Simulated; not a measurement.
# RuTm, PBE: a self-consistent calculation at fixed positions

Program: an electronic-structure code (development build), plane waves with its own PAW datasets. The cell is a crystal's, with a point defect. It was generated, and needn't be a real material.

## Input

Lengths are in Å, energies in eV and positions fractional. Keys for the starting density, mixing and convergence are left out.

```yaml
crystal:
  lattice:
    - [3.301597, 0.015991, 0.003744]
    - [0.015991, 3.296878, -0.023674]
    - [0.003744, -0.023674, 3.353701]
  atoms:
    - { symbol: Ru, position: [0.568111, 0.440205, 0.493406] }
    - { symbol: Tm, position: [0.01974, 0.863818, 0.054094] }
kpoints:
  mp_grid: { grid: [5, 6, 5], shift: [0.5, 0.0, 0.0] }
magnetization:
  spin_polarized: false
scf:
  occupations: { method: fermi_dirac }
  lower_state_search: "off"
hamiltonian:
  pseudopotentials: { kind: paw }
  xc: pbe
basis:
  ecutwfc: 420
```

## Result

- Free energy: -18789.7473 eV per cell, -9394.8737 eV per atom (its zero depends on the PAW datasets)
- Energy extrapolated to zero smearing: -18789.5748 eV per cell
- Valence electrons: 39
- k-points at the start of the run: 76
- Spin: not polarised

Electrons near each atom are the smooth valence density's integral over a sphere (radii in Å: Ru 1.40, Tm 1.40). The spheres may overlap, only waves up to 11 Å⁻¹ are summed, and the values aren't ionic charges.

| Atom | Electrons |
|---|---|
| Ru 1 | 15.19 |
| Tm 2 | 21.23 |

Long-wave Fourier components of the smooth valence density, as its integral over the cell times exp(-iG·r), in electrons:

| h k l | d, Å | Re | Im |
|---|---|---|---|
| 0 0 1 | 3.353 | 5.14 | -6.05 |
| 1 0 0 | 3.301 | 6.92 | 2.33 |
| 0 1 0 | 3.296 | 1.10 | 8.71 |
| 0 1 -1 | 2.368 | 11.9 | 14.9 |
| 1 0 1 | 2.355 | 18.8 | -8.75 |
| 1 0 -1 | 2.350 | 19.6 | -0.50 |
| 1 1 0 | 2.344 | 17.2 | 8.47 |
| 0 1 1 | 2.334 | 18.2 | 9.50 |
| 1 -1 0 | 2.321 | 12.4 | -16.2 |
| 1 1 -1 | 1.929 | -0.03 | 10.3 |
| 1 -1 1 | 1.919 | -1.12 | -7.03 |
| 1 1 1 | 1.914 | 4.88 | 4.27 |
| 1 -1 -1 | 1.898 | 5.30 | -2.61 |
| 0 0 2 | 1.677 | 11.4 | -5.59 |

This state isn't known to be the ground state.
